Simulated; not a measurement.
# C4Si2B4, a composed functional: a self-consistent calculation at fixed positions

Program: an electronic-structure code (development build), plane waves with its own PAW datasets. The cell is a known structure type with other elements put in, at an estimated volume. It was generated, and needn't be a real material.

## Input

Lengths are in Å, energies in eV and positions fractional. Keys for the starting density, mixing and convergence are left out.

```yaml
crystal:
  lattice:
    - [4.804672, 0.0, 0.0]
    - [0.0, 4.804672, 0.0]
    - [0.0, 0.0, 3.406083]
  atoms:
    - { symbol: C, position: [0.1601, 0.6601, 0.5] }
    - { symbol: C, position: [0.3399, 0.1601, 0.5] }
    - { symbol: C, position: [0.8399, 0.3399, 0.5] }
    - { symbol: C, position: [0.6601, 0.8399, 0.5] }
    - { symbol: Si, position: [0.0, 0.0, 0.0] }
    - { symbol: Si, position: [0.5, 0.5, 0.0] }
    - { symbol: B, position: [0.3618, 0.8618, 0.5] }
    - { symbol: B, position: [0.1382, 0.3618, 0.5] }
    - { symbol: B, position: [0.6382, 0.1382, 0.5] }
    - { symbol: B, position: [0.8618, 0.6382, 0.5] }
kpoints:
  mp_grid: { grid: [4, 4, 5], shift: [0.0, 0.0, 0.0] }
magnetization:
  spin_polarized: false
scf:
  occupations: { method: tetrahedron }
  lower_state_search: "off"
hamiltonian:
  pseudopotentials: { kind: paw }
  xc: { exchange: r2scan, correlation: pbesol }
basis:
  ecutwfc: 500
```

## Result

- Free energy: -2909.1796 eV per cell, -290.9180 eV per atom (its zero depends on the PAW datasets)
- Valence electrons: 36
- k-points at the start of the run: 18
- Spin: not polarised

Electrons near each atom are the smooth valence density's integral over a sphere (radii in Å: C 1.06, Si 1.40, B 1.15). The spheres may overlap, only waves up to 11 Å⁻¹ are summed, and the values aren't ionic charges.

| Atom | Electrons |
|---|---|
| C 1 | 4.91 |
| C 2 | 4.91 |
| C 3 | 4.91 |
| C 4 | 4.91 |
| Si 5 | 3.13 |
| Si 6 | 3.13 |
| B 7 | 4.85 |
| B 8 | 4.85 |
| B 9 | 4.85 |
| B 10 | 4.85 |

Long-wave Fourier components of the smooth valence density, as its integral over the cell times exp(-iG·r), in electrons:

| h k l | d, Å | Re | Im |
|---|---|---|---|
| 0 0 1 | 3.406 | -15.2 | 0.00 |
| 1 1 0 | 3.397 | -3.20 | 0.00 |
| 1 -1 0 | 3.397 | -3.20 | 0.00 |
| 1 1 1 | 2.405 | 4.68 | 0.00 |
| 1 1 -1 | 2.405 | 4.68 | 0.00 |
| 1 -1 1 | 2.405 | 4.68 | 0.00 |
| 1 -1 -1 | 2.405 | 4.68 | 0.00 |
| 0 2 0 | 2.402 | -3.32 | 0.00 |
| 2 0 0 | 2.402 | -3.32 | 0.00 |
| 1 2 0 | 2.149 | -2.72 | 0.00 |
| 1 -2 0 | 2.149 | 2.72 | 0.00 |
| 2 1 0 | 2.149 | 2.72 | 0.00 |
| 2 -1 0 | 2.149 | -2.72 | 0.00 |
| 0 2 1 | 1.963 | 2.80 | 0.00 |

This state isn't known to be the ground state.
